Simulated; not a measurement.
# Cl4Se4, r2SCAN: a self-consistent calculation at fixed positions

Program: an electronic-structure code (development build), plane waves with its own PAW datasets. The cell is a known structure type with other elements put in, at an estimated volume. It was generated, and needn't be a real material.

## Input

Lengths are in Å, energies in eV and positions fractional. Keys for the starting density, mixing and convergence are left out.

```yaml
crystal:
  lattice:
    - [-13.272385, 0.0, 0.0]
    - [0.0, -3.339249, 2.580195]
    - [0.0, 3.339249, 2.580195]
  atoms:
    - { symbol: Cl, position: [0.83814, 0.94333, 0.05667] }
    - { symbol: Cl, position: [0.16186, 0.05667, 0.94333] }
    - { symbol: Cl, position: [0.66186, 0.44333, 0.55667] }
    - { symbol: Cl, position: [0.33814, 0.55667, 0.44333] }
    - { symbol: Se, position: [0.9532, 0.1903, 0.4087] }
    - { symbol: Se, position: [0.0468, 0.4087, 0.1903] }
    - { symbol: Se, position: [0.5468, 0.6903, 0.9087] }
    - { symbol: Se, position: [0.4532, 0.9087, 0.6903] }
kpoints:
  mp_grid: { grid: [2, 5, 5], shift: [0.5, 0.0, 0.0] }
magnetization:
  spin_polarized: false
scf:
  occupations: { method: fermi_dirac }
  lower_state_search: "off"
hamiltonian:
  pseudopotentials: { kind: paw }
  xc: r2scan
basis:
  ecutwfc: 500
```

## Result

- Free energy: -26246.0007 eV per cell, -3280.7501 eV per atom (its zero depends on the PAW datasets)
- Energy extrapolated to zero smearing: -26246.0007 eV per cell
- Valence electrons: 92
- k-points at the start of the run: 9
- Spin: not polarised

Electrons near each atom are the smooth valence density's integral over a sphere (radii in Å: Cl 1.28, Se 1.40). The spheres may overlap, only waves up to 11 Å⁻¹ are summed, and the values aren't ionic charges.

| Atom | Electrons |
|---|---|
| Cl 1 | 6.22 |
| Cl 2 | 6.22 |
| Cl 3 | 6.22 |
| Cl 4 | 6.22 |
| Se 5 | 15.65 |
| Se 6 | 15.65 |
| Se 7 | 15.65 |
| Se 8 | 15.65 |

Long-wave Fourier components of the smooth valence density, as the integral over the cell of the density times exp(-iG·r), in electrons:

| h k l | d, Å | Re | Im |
|---|---|---|---|
| 2 0 0 | 6.636 | 37.3 | 0.00 |
| 1 0 1 | 3.903 | -2.18 | -34.9 |
| 1 0 -1 | 3.903 | -2.18 | 34.9 |
| 1 1 0 | 3.903 | -2.18 | -34.9 |
| 1 -1 0 | 3.903 | -2.18 | 34.9 |
| 2 0 1 | 3.478 | 0.10 | -15.5 |
| 2 0 -1 | 3.478 | -0.10 | -15.5 |
| 2 1 0 | 3.478 | -0.10 | 15.5 |
| 2 -1 0 | 3.478 | 0.10 | 15.5 |
| 0 1 -1 | 3.339 | 21.0 | 0.00 |
| 4 0 0 | 3.318 | 8.22 | 0.00 |
| 1 1 -1 | 3.238 | -21.2 | 0.00 |
| 1 -1 1 | 3.238 | 21.2 | 0.00 |
| 3 0 1 | 3.001 | -19.5 | -20.3 |

This state isn't known to be the ground state.
